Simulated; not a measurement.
# ScKS2, a composed functional: a self-consistent calculation at fixed positions

Program: an electronic-structure code (development build), plane waves with its own PAW datasets. The cell is a known structure type with other elements put in, then strained and with its atoms displaced. It was generated, and needn't be a real material.

## Input

Lengths are in Å, energies in eV and positions fractional. Keys for the starting density, mixing and convergence are left out.

```yaml
crystal:
  lattice:
    - [3.838139, 0.057245, 0.101712]
    - [-1.869494, 3.395237, -0.020342]
    - [-1.714772, 1.17771, 7.011266]
  atoms:
    - { symbol: Sc, position: [0.519768, 0.510963, 0.491788] }
    - { symbol: K, position: [0.998756, 0.989472, 0.993373] }
    - { symbol: S, position: [0.23219, 0.72791, 0.708308] }
    - { symbol: S, position: [0.765053, 0.250532, 0.295868] }
kpoints:
  mp_grid: { grid: [3, 3, 2], shift: [0, 0, 0] }
magnetization:
  spin_polarized: false
scf:
  occupations: { method: fermi_dirac }
hamiltonian:
  pseudopotentials: { kind: paw }
  xc: { exchange: pbe, correlation: pbe, exx: { coeff: 0.442 } }
basis:
  ecutwfc: 420
```

## Result

The hybrid ran on the mesh above. Its free energy and density were then corrected to a 5×5×3 mesh, by adding the change that a PBE run showed between the two meshes.

- Free energy: -5490.9408 eV per cell, -1372.7352 eV per atom (its zero depends on the PAW datasets)
- Valence electrons: 32
- k-points at the start of the run: 10
- Spin: not polarised

Electrons near each atom are the smooth valence density's integral over a sphere (radii in Å: Sc 1.40, K 1.40, S 1.32). The spheres may overlap, only waves up to 11 Å⁻¹ are summed, and the values aren't ionic charges.

| Atom | Electrons |
|---|---|
| Sc 1 | 9.28 |
| K 2 | 7.90 |
| S 3 | 5.41 |
| S 4 | 5.45 |

Long-wave Fourier components of the smooth valence density, as its integral over the cell times exp(-iG·r), in electrons:

| h k l | d, Å | Re | Im |
|---|---|---|---|
| 0 0 1 | 7.044 | -4.59 | -0.10 |
| 0 0 2 | 3.522 | 6.77 | 1.34 |
| 1 0 0 | 3.372 | -0.41 | 0.89 |
| 0 1 0 | 3.369 | -1.61 | 0.80 |
| 0 1 1 | 3.272 | 6.15 | 0.14 |
| 1 -1 -1 | 3.246 | 0.44 | 0.08 |
| 1 -1 0 | 3.188 | 5.80 | -0.32 |
| 1 0 -1 | 3.174 | 5.82 | -1.45 |
| 1 0 1 | 2.925 | 15.8 | -0.22 |
| 0 1 -1 | 2.850 | 15.5 | -0.19 |
| 1 -1 -2 | 2.756 | 14.1 | -1.66 |
| 0 1 2 | 2.682 | 1.42 | 0.60 |
| 1 -1 1 | 2.651 | 0.20 | -0.14 |
| 1 0 -2 | 2.574 | 0.79 | 0.97 |

This state isn't known to be the ground state.
